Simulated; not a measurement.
# Cu4Si4Sr2, PBE: a self-consistent calculation at fixed positions

Program: an electronic-structure code (development build), plane waves with its own PAW datasets. The cell is a slab in vacuum. It was generated, and needn't be a real material.

## Input

Lengths are in Å, energies in eV and positions fractional. Keys for the starting density, mixing and convergence are left out.

```yaml
crystal:
  lattice:
    - [6.112682, 0.0, 0.0]
    - [1.426111, -3.928373, 0.0]
    - [0.0, 0.0, 20.067128]
  atoms:
    - { symbol: Cu, position: [0.763329, 0.008448, 0.160189] }
    - { symbol: Cu, position: [0.053677, 0.767227, 0.372441] }
    - { symbol: Cu, position: [0.613134, 0.705235, 0.066622] }
    - { symbol: Cu, position: [0.827995, 0.43659, 0.27196] }
    - { symbol: Si, position: [0.309084, 0.234608, 0.09612] }
    - { symbol: Si, position: [0.641777, 0.913259, 0.306956] }
    - { symbol: Si, position: [0.954169, 0.422153, 0.158687] }
    - { symbol: Si, position: [0.238015, 0.105287, 0.354303] }
    - { symbol: Sr, position: [0.031046, 0.97291, 0.029336] }
    - { symbol: Sr, position: [0.308632, 0.676785, 0.218457] }
kpoints:
  mp_grid: { grid: [3, 5, 1], shift: [0.5, 0.5, 0.0] }
magnetization:
  spin_polarized: false
scf:
  occupations: { method: fermi_dirac }
  lower_state_search: "off"
hamiltonian:
  pseudopotentials: { kind: paw }
  xc: pbe
basis:
  ecutwfc: 420
```

## Result

- Free energy: -36129.5263 eV per cell, -3612.9526 eV per atom (its zero depends on the PAW datasets)
- Energy extrapolated to zero smearing: -36129.4392 eV per cell
- Valence electrons: 112
- k-points at the start of the run: 8
- Spin: not polarised

Electrons near each atom are the smooth valence density's integral over a sphere (radii in Å: Cu 1.40, Si 1.40, Sr 1.40). The spheres may overlap, only waves up to 11 Å⁻¹ are summed, and the values aren't ionic charges.

| Atom | Electrons |
|---|---|
| Cu 1 | 18.54 |
| Cu 2 | 18.43 |
| Cu 3 | 18.32 |
| Cu 4 | 18.68 |
| Si 5 | 3.30 |
| Si 6 | 3.37 |
| Si 7 | 3.45 |
| Si 8 | 3.26 |
| Sr 9 | 8.12 |
| Sr 10 | 8.09 |

Long-wave Fourier components of the smooth valence density, as its integral over the cell times exp(-iG·r), in electrons:

| h k l | d, Å | Re | Im |
|---|---|---|---|
| 0 0 1 | 20.067 | 24.7 | -79.5 |
| 0 0 2 | 10.034 | -17.6 | -14.7 |
| 0 0 3 | 6.689 | 12.3 | -15.8 |
| 1 0 0 | 5.746 | 17.6 | 27.3 |
| 1 0 1 | 5.524 | 6.06 | 3.24 |
| 1 0 -1 | 5.524 | -38.2 | 32.6 |
| 0 0 4 | 5.017 | -10.2 | -17.4 |
| 1 0 2 | 4.986 | 12.6 | 11.4 |
| 1 0 -2 | 4.986 | -30.6 | -33.9 |
| 1 0 3 | 4.359 | 9.08 | -6.80 |
| 1 0 -3 | 4.359 | 17.2 | -12.2 |
| 0 0 5 | 4.013 | 2.91 | -3.29 |
| 0 1 0 | 3.928 | 3.28 | 27.8 |
| 1 1 0 | 3.927 | 6.92 | -1.61 |

This state isn't known to be the ground state.
